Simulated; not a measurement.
# Os4S8, r2SCAN: a self-consistent calculation at fixed positions

Program: an electronic-structure code (development build), plane waves with its own PAW datasets. The cell is a known structure type with other elements put in, at an estimated volume. It was generated, and needn't be a real material.

## Input

Lengths are in Å, energies in eV and positions fractional. Keys for the starting density, mixing and convergence are left out.

```yaml
crystal:
  lattice:
    - [5.571544, 0.0, 0.0]
    - [0.0, 5.571544, 0.0]
    - [0.0, 0.0, 5.571544]
  atoms:
    - { symbol: Os, position: [0.0, 0.0, 0.0] }
    - { symbol: Os, position: [0.5, 0.0, 0.5] }
    - { symbol: Os, position: [0.5, 0.5, 0.0] }
    - { symbol: Os, position: [0.0, 0.5, 0.5] }
    - { symbol: S, position: [0.384, 0.384, 0.384] }
    - { symbol: S, position: [0.116, 0.616, 0.884] }
    - { symbol: S, position: [0.884, 0.116, 0.616] }
    - { symbol: S, position: [0.616, 0.884, 0.116] }
    - { symbol: S, position: [0.616, 0.616, 0.616] }
    - { symbol: S, position: [0.884, 0.384, 0.116] }
    - { symbol: S, position: [0.116, 0.884, 0.384] }
    - { symbol: S, position: [0.384, 0.116, 0.884] }
kpoints:
  mp_grid: { grid: [3, 3, 3], shift: [0.0, 0.0, 0.0] }
magnetization:
  spin_polarized: false
scf:
  occupations: { method: gaussian, width: 0.0832 }
  lower_state_search: "off"
hamiltonian:
  pseudopotentials: { kind: paw }
  xc: r2scan
basis:
  ecutwfc: 500
```

## Result

- Free energy: -52842.8521 eV per cell, -4403.5710 eV per atom (its zero depends on the PAW datasets)
- Energy extrapolated to zero smearing: -52842.8495 eV per cell
- Valence electrons: 112
- k-points at the start of the run: 4
- Spin: not polarised

Electrons near each atom are the smooth valence density's integral over a sphere (radii in Å: Os 1.40, S 1.32). The spheres may overlap, only waves up to 11 Å⁻¹ are summed, and the values aren't ionic charges.

| Atom | Electrons |
|---|---|
| Os 1 | 15.42 |
| Os 2 | 15.42 |
| Os 3 | 15.42 |
| Os 4 | 15.42 |
| S 5 | 5.79 |
| S 6 | 5.79 |
| S 7 | 5.79 |
| S 8 | 5.79 |
| S 9 | 5.79 |
| S 10 | 5.79 |
| S 11 | 5.79 |
| S 12 | 5.79 |

Long-wave Fourier components of the smooth valence density, as its integral over the cell times exp(-iG·r), in electrons:

| h k l | d, Å | Re | Im |
|---|---|---|---|
| 1 1 1 | 3.217 | 29.7 | 0.00 |
| 1 1 -1 | 3.217 | 29.7 | 0.00 |
| 1 -1 1 | 3.217 | 29.7 | 0.00 |
| 1 -1 -1 | 3.217 | 29.7 | 0.00 |
| 0 0 2 | 2.786 | 35.8 | 0.00 |
| 0 2 0 | 2.786 | 35.8 | 0.00 |
| 2 0 0 | 2.786 | 35.8 | 0.00 |
| 0 2 1 | 2.492 | 9.09 | 0.00 |
| 0 2 -1 | 2.492 | -9.09 | 0.00 |
| 1 0 2 | 2.492 | 9.09 | 0.00 |
| 1 0 -2 | 2.492 | -9.09 | 0.00 |
| 2 1 0 | 2.492 | 9.09 | 0.00 |
| 2 -1 0 | 2.492 | -9.09 | 0.00 |
| 1 1 2 | 2.275 | -5.37 | 0.00 |

This state isn't known to be the ground state.
